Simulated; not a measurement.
# Cl10Pa2, PBE: a self-consistent calculation at fixed positions

Program: an electronic-structure code (development build), plane waves with its own PAW datasets. The cell matches entry 2310374 of the Crystallography Open Database, at 1.017 times its volume per atom.

## Input

Lengths are in Å, energies in eV and positions fractional. Keys for the starting density, mixing and convergence are left out.

```yaml
crystal:
  lattice:
    - [4.007969, 5.70771, 0.0]
    - [4.007969, -5.70771, 0.0]
    - [2.232846, 0.0, -8.106296]
  atoms:
    - { symbol: Cl, position: [0.2885, 0.7115, 0.75] }
    - { symbol: Cl, position: [0.7115, 0.2885, 0.25] }
    - { symbol: Cl, position: [0.3818, 0.2544, 0.6635] }
    - { symbol: Cl, position: [0.7456, 0.6182, 0.8365] }
    - { symbol: Cl, position: [0.6182, 0.7456, 0.3365] }
    - { symbol: Cl, position: [0.2544, 0.3818, 0.1635] }
    - { symbol: Cl, position: [0.1234, 0.8654, 0.4376] }
    - { symbol: Cl, position: [0.1346, 0.8766, 0.0624] }
    - { symbol: Cl, position: [0.8766, 0.1346, 0.5624] }
    - { symbol: Cl, position: [0.8654, 0.1234, 0.9376] }
    - { symbol: Pa, position: [0.0717, 0.9283, 0.75] }
    - { symbol: Pa, position: [0.9283, 0.0717, 0.25] }
kpoints:
  mp_grid: { grid: [3, 3, 3], shift: [0.0, 0.0, 0.0] }
magnetization:
  spin_polarized: false
scf:
  occupations: { method: fermi_dirac }
  lower_state_search: "off"
hamiltonian:
  pseudopotentials: { kind: paw }
  xc: pbe
basis:
  ecutwfc: 420
```

## Result

- Free energy: -38112.6838 eV per cell, -3176.0570 eV per atom (its zero depends on the PAW datasets)
- Energy extrapolated to zero smearing: -38112.6838 eV per cell
- Valence electrons: 96
- k-points at the start of the run: 10
- Spin: not polarised

Electrons near each atom are the smooth valence density's integral over a sphere (radii in Å: Cl 1.28, Pa 1.40). The spheres may overlap, only waves up to 11 Å⁻¹ are summed, and the values aren't ionic charges.

| Atom | Electrons |
|---|---|
| Cl 1 | 6.24 |
| Cl 2 | 6.24 |
| Cl 3 | 6.23 |
| Cl 4 | 6.23 |
| Cl 5 | 6.23 |
| Cl 6 | 6.23 |
| Cl 7 | 6.24 |
| Cl 8 | 6.24 |
| Cl 9 | 6.24 |
| Cl 10 | 6.24 |
| Pa 11 | 9.75 |
| Pa 12 | 9.75 |

Long-wave Fourier components of the smooth valence density, as its integral over the cell times exp(-iG·r), in electrons:

| h k l | d, Å | Re | Im |
|---|---|---|---|
| 0 1 0 | 6.399 | 22.3 | 0.00 |
| 1 0 0 | 6.399 | 22.3 | 0.00 |
| 1 -1 0 | 5.708 | 16.1 | 0.00 |
| 0 1 1 | 5.665 | -13.4 | 0.00 |
| 1 0 1 | 5.665 | 13.4 | 0.00 |
| 1 -1 1 | 4.667 | 12.7 | 0.00 |
| 1 -1 -1 | 4.667 | -12.7 | 0.00 |
| 0 1 -1 | 4.559 | 5.09 | 0.00 |
| 1 0 -1 | 4.559 | -5.09 | 0.00 |
| 0 0 2 | 4.053 | -19.0 | 0.00 |
| 1 1 0 | 3.864 | 28.5 | 0.00 |
| 0 1 2 | 3.825 | -11.4 | 0.00 |
| 1 0 2 | 3.825 | -11.4 | 0.00 |
| 1 -2 0 | 3.414 | -6.90 | 0.00 |

This state isn't known to be the ground state.
